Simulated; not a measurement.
# Ti2Ge2Er2, PBE: a self-consistent calculation at fixed positions

Program: an electronic-structure code (development build), plane waves with its own PAW datasets. The cell is strained, with displaced atoms. It was generated, and needn't be a real material.

## Input

Lengths are in Å, energies in eV and positions fractional. Keys for the starting density, mixing and convergence are left out.

```yaml
crystal:
  lattice:
    - [3.992246, -0.00091, -0.00632]
    - [-0.00091, 4.005044, 0.010063]
    - [-0.011887, 0.018925, 7.505182]
  atoms:
    - { symbol: Ti, position: [0.746577, 0.253323, 0.996272] }
    - { symbol: Ti, position: [0.23662, 0.758273, 0.002333] }
    - { symbol: Ge, position: [0.289376, 0.227083, 0.253222] }
    - { symbol: Ge, position: [0.740021, 0.866842, 0.761704] }
    - { symbol: Er, position: [0.281341, 0.304987, 0.645815] }
    - { symbol: Er, position: [0.728278, 0.751044, 0.320314] }
kpoints:
  mp_grid: { grid: [5, 5, 3], shift: [0.5, 0.5, 0.5] }
magnetization:
  spin_polarized: false
scf:
  occupations: { method: fermi_dirac }
  lower_state_search: "off"
hamiltonian:
  pseudopotentials: { kind: paw }
  xc: pbe
basis:
  ecutwfc: 420
```

## Result

- Free energy: -37764.0766 eV per cell, -6294.0128 eV per atom (its zero depends on the PAW datasets)
- Energy extrapolated to zero smearing: -37763.4921 eV per cell
- Valence electrons: 96
- k-points at the start of the run: 38
- Spin: not polarised

Electrons near each atom are the smooth valence density's integral over a sphere (radii in Å: Ti 1.40, Ge 1.40, Er 1.40). The spheres may overlap, only waves up to 11 Å⁻¹ are summed, and the values aren't ionic charges.

| Atom | Electrons |
|---|---|
| Ti 1 | 11.06 |
| Ti 2 | 10.96 |
| Ge 3 | 13.26 |
| Ge 4 | 13.27 |
| Er 5 | 20.07 |
| Er 6 | 20.15 |

Long-wave Fourier components of the smooth valence density, as its integral over the cell times exp(-iG·r), in electrons:

| h k l | d, Å | Re | Im |
|---|---|---|---|
| 0 0 1 | 7.505 | 1.61 | -2.19 |
| 0 1 0 | 4.005 | 3.87 | -1.81 |
| 1 0 0 | 3.992 | -8.60 | 0.54 |
| 0 0 2 | 3.752 | -19.5 | -0.97 |
| 0 1 1 | 3.541 | 12.4 | 4.31 |
| 1 0 -1 | 3.529 | -2.27 | 2.39 |
| 0 1 -1 | 3.526 | -4.42 | 1.94 |
| 1 0 1 | 3.520 | 8.98 | 5.23 |
| 1 -1 0 | 2.828 | 29.1 | 5.97 |
| 1 1 0 | 2.827 | -28.7 | 12.5 |
| 0 1 2 | 2.745 | -29.0 | 2.51 |
| 1 0 -2 | 2.739 | 29.9 | -6.23 |
| 0 1 -2 | 2.732 | 16.9 | -8.48 |
| 1 0 2 | 2.730 | -19.6 | -4.29 |

This state isn't known to be the ground state.
